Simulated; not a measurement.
# Rh4La2, PBE with spin-orbit coupling: a self-consistent calculation at fixed positions

Program: an electronic-structure code (development build), plane waves with its own PAW datasets. The cell is a known structure type with other elements put in, at an estimated volume. It was generated, and needn't be a real material.

## Input

Lengths are in Å, energies in eV and positions fractional. Keys for the starting density, mixing and convergence are left out.

```yaml
crystal:
  lattice:
    - [0.0, 3.88852969, 3.88852969]
    - [3.88852969, 0.0, 3.88852969]
    - [3.88852969, 3.88852969, 0.0]
  atoms:
    - { symbol: Rh, position: [0.625, 0.625, 0.625], spin: 1, spin_axis: [0.70711, 0.70711, 0.0] }
    - { symbol: Rh, position: [0.125, 0.625, 0.625], spin: -1, spin_axis: [0.70711, 0.70711, 0.0] }
    - { symbol: Rh, position: [0.625, 0.625, 0.125], spin: 1, spin_axis: [0.70711, 0.70711, 0.0] }
    - { symbol: Rh, position: [0.625, 0.125, 0.625], spin: -1, spin_axis: [0.70711, 0.70711, 0.0] }
    - { symbol: La, position: [0.0, 0.0, 0.0] }
    - { symbol: La, position: [0.25, 0.25, 0.25] }
kpoints:
  mp_grid: { grid: [4, 4, 4], shift: [0.0, 0.0, 0.0] }
magnetization:
  noncollinear: true
  spin_orbit: true
scf:
  occupations: { method: fermi_dirac, width: 0.013 }
hamiltonian:
  pseudopotentials: { kind: paw_fr }
  xc: pbe
basis:
  ecutwfc: 420
```

## Result

- Free energy: -38133.5410 eV per cell, -6355.5902 eV per atom (its zero depends on the PAW datasets)
- Energy extrapolated to zero smearing: -38133.5397 eV per cell
- Valence electrons: 90
- k-points at the start of the run: 18
- Spin: spinor wavefunctions, with every site's spin moment under 0.01 μB

Electrons near each atom are the smooth valence density's integral over a sphere (radii in Å: Rh 1.40, La 1.40). The spheres may overlap, only waves up to 11 Å⁻¹ are summed, and the values aren't ionic charges.

| Atom | Electrons |
|---|---|
| Rh 1 | 16.25 |
| Rh 2 | 16.25 |
| Rh 3 | 16.25 |
| Rh 4 | 16.25 |
| La 5 | 8.32 |
| La 6 | 8.32 |

Long-wave Fourier components of the smooth valence density, as its integral over the cell times exp(-iG·r), in electrons:

| h k l | d, Å | Re | Im |
|---|---|---|---|
| 0 0 1 | 4.490 | -12.7 | 12.7 |
| 0 1 0 | 4.490 | -12.7 | 12.7 |
| 1 0 0 | 4.490 | -12.7 | 12.7 |
| 1 1 1 | 4.490 | -12.7 | -12.7 |
| 0 1 -1 | 2.750 | 6.67 | 0.00 |
| 1 0 -1 | 2.750 | 6.67 | 0.00 |
| 1 1 2 | 2.750 | 6.67 | 0.00 |
| 1 2 1 | 2.750 | 6.67 | 0.00 |
| 1 -1 0 | 2.750 | 6.67 | 0.00 |
| 2 1 1 | 2.750 | 6.67 | 0.00 |
| 0 1 2 | 2.345 | 14.1 | 14.1 |
| 0 2 1 | 2.345 | 14.1 | 14.1 |
| 1 0 2 | 2.345 | 14.1 | 14.1 |
| 1 2 2 | 2.345 | 14.1 | -14.1 |

This state isn't known to be the ground state.
